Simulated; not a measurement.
# Tm2Ge4, PBE: a self-consistent calculation at fixed positions

Program: an electronic-structure code (development build), plane waves with its own PAW datasets. The cell is strained, with displaced atoms. It was generated, and needn't be a real material.

## Input

Lengths are in Å, energies in eV and positions fractional. Keys for the starting density, mixing and convergence are left out.

```yaml
crystal:
  lattice:
    - [4.011243, -0.007975, 0.005489]
    - [2.021302, -7.849412, -0.005801]
    - [-0.005302, -0.004197, -3.821031]
  atoms:
    - { symbol: Tm, position: [0.102791, 0.79154, 0.773409], spin: 2.0 }
    - { symbol: Tm, position: [0.906048, 0.207945, 0.254794], spin: -2.0 }
    - { symbol: Ge, position: [0.744135, 0.512299, 0.786108], spin: 0.0 }
    - { symbol: Ge, position: [0.254484, 0.491367, 0.265404], spin: 0.0 }
    - { symbol: Ge, position: [0.451036, 0.105454, 0.762353], spin: 0.0 }
    - { symbol: Ge, position: [0.572501, 0.895886, 0.23944], spin: 0.0 }
kpoints:
  mp_grid: { grid: [5, 3, 5], shift: [0.5, 0.0, 0.0] }
magnetization:
  spin_polarized: true
scf:
  occupations: { method: gaussian, width: 0.0171 }
hamiltonian:
  pseudopotentials: { kind: paw }
  xc: pbe
basis:
  ecutwfc: 420
```

## Result

- Free energy: -43005.5182 eV per cell, -7167.5864 eV per atom (its zero depends on the PAW datasets)
- Energy extrapolated to zero smearing: -43005.5165 eV per cell
- Valence electrons: 102
- k-points at the start of the run: 38
- Spin: collinear
- Total spin moment of the cell: about 0.0 μB

Electrons near each atom are the smooth valence density's integral over a sphere (radii in Å: Tm 1.40, Ge 1.40). The spheres may overlap, only waves up to 11 Å⁻¹ are summed, and the values aren't ionic charges. The spin moments are the program's own, from other spheres that don't overlap.

| Atom | Electrons | Spin moment, μB |
|---|---|---|
| Tm 1 | 20.99 | 1.46 |
| Tm 2 | 20.96 | -1.47 |
| Ge 3 | 12.89 | -0.01 |
| Ge 4 | 12.89 | 0.00 |
| Ge 5 | 13.16 | -0.01 |
| Ge 6 | 13.17 | 0.00 |

Long-wave Fourier components of the smooth valence density, as the integral over the cell of the density times exp(-iG·r), in electrons:

| h k l | d, Å | Re | Im |
|---|---|---|---|
| 0 1 0 | 7.845 | 5.73 | 0.23 |
| 0 2 0 | 3.923 | -3.78 | -0.65 |
| 1 1 0 | 3.890 | 5.74 | 0.95 |
| 1 0 0 | 3.882 | 8.07 | 0.70 |
| 0 0 1 | 3.821 | 5.07 | -0.42 |
| 0 1 1 | 3.438 | -20.7 | 3.12 |
| 0 1 -1 | 3.432 | 21.4 | 2.97 |
| 1 2 0 | 3.189 | -23.3 | 1.28 |
| 1 -1 0 | 3.177 | -19.4 | 1.07 |
| 0 2 1 | 2.740 | 5.30 | 0.51 |
| 0 2 -1 | 2.734 | -5.32 | 1.13 |
| 1 1 -1 | 2.729 | 5.78 | -1.83 |
| 1 0 -1 | 2.728 | -5.74 | 2.61 |
| 1 1 1 | 2.723 | -5.65 | -0.53 |

A later search on this cell and these settings reached a state 1.9 meV per atom lower, so the state above isn't the ground state. An open f shell has many self-consistent states, and a run often ends in a higher one.
